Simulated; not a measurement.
# Cd4Ir3K, a composed functional: a self-consistent calculation at fixed positions

Program: an electronic-structure code (development build), plane waves with its own PAW datasets. The cell is a known structure type with other elements put in, at an estimated volume. It was generated, and needn't be a real material.

## Input

Lengths are in Å, energies in eV and positions fractional. Keys for the starting density, mixing and convergence are left out.

```yaml
crystal:
  lattice:
    - [2.151141, 3.72588, 0.0]
    - [-2.151141, 3.72588, 0.0]
    - [0.0, -2.48392, 11.517269]
  atoms:
    - { symbol: Cd, position: [0.08918, 0.08918, 0.26754] }
    - { symbol: Cd, position: [0.91082, 0.91082, 0.73246] }
    - { symbol: Cd, position: [0.30141, 0.30141, 0.90423] }
    - { symbol: Cd, position: [0.69859, 0.69859, 0.09577] }
    - { symbol: Ir, position: [0.22775, 0.22775, 0.68325] }
    - { symbol: Ir, position: [0.77225, 0.77225, 0.31675] }
    - { symbol: Ir, position: [0.0, 0.0, 0.0] }
    - { symbol: K, position: [0.5, 0.5, 0.5] }
kpoints:
  mp_grid: { grid: [3, 3, 1], shift: [0, 0, 0] }
magnetization:
  spin_polarized: false
scf:
  occupations: { method: fermi_dirac }
hamiltonian:
  pseudopotentials: { kind: paw }
  xc: { exchange: pbe, correlation: pbe, exx: { coeff: 0.434 } }
basis:
  ecutwfc: 420
```

## Result

The hybrid ran on the mesh above. Its free energy and density were then corrected to a 5×5×2 mesh, by adding the change that a PBE run showed between the two meshes.

- Free energy: -70372.4118 eV per cell, -8796.5515 eV per atom (its zero depends on the PAW datasets)
- Valence electrons: 140
- k-points at the start of the run: 4
- Spin: not polarised

Electrons near each atom are the smooth valence density's integral over a sphere (radii in Å: Cd 1.40, Ir 1.40, K 1.40). The spheres may overlap, only waves up to 11 Å⁻¹ are summed, and the values aren't ionic charges.

| Atom | Electrons |
|---|---|
| Cd 1 | 18.99 |
| Cd 2 | 18.99 |
| Cd 3 | 18.89 |
| Cd 4 | 18.89 |
| Ir 5 | 16.11 |
| Ir 6 | 16.11 |
| Ir 7 | 15.99 |
| K 8 | 7.89 |

Long-wave Fourier components of the smooth valence density, as its integral over the cell times exp(-iG·r), in electrons:

| h k l | d, Å | Re | Im |
|---|---|---|---|
| 0 0 1 | 11.517 | 22.2 | 0.00 |
| 0 0 2 | 5.759 | -19.5 | 0.00 |
| 0 0 3 | 3.839 | 32.4 | 0.00 |
| 1 0 0 | 3.704 | 25.4 | 0.00 |
| 1 1 -1 | 3.704 | 25.4 | 0.00 |
| 0 1 0 | 3.704 | 25.4 | 0.00 |
| 1 0 -1 | 3.642 | -16.0 | 0.00 |
| 0 1 -1 | 3.642 | -16.0 | 0.00 |
| 1 1 0 | 3.642 | -16.0 | 0.00 |
| 1 0 1 | 3.421 | 25.9 | 0.00 |
| 1 1 -2 | 3.421 | 25.9 | 0.00 |
| 0 1 1 | 3.421 | 25.9 | 0.00 |
| 1 0 -2 | 3.280 | -35.8 | 0.00 |
| 1 1 1 | 3.280 | -35.8 | 0.00 |

This state isn't known to be the ground state.
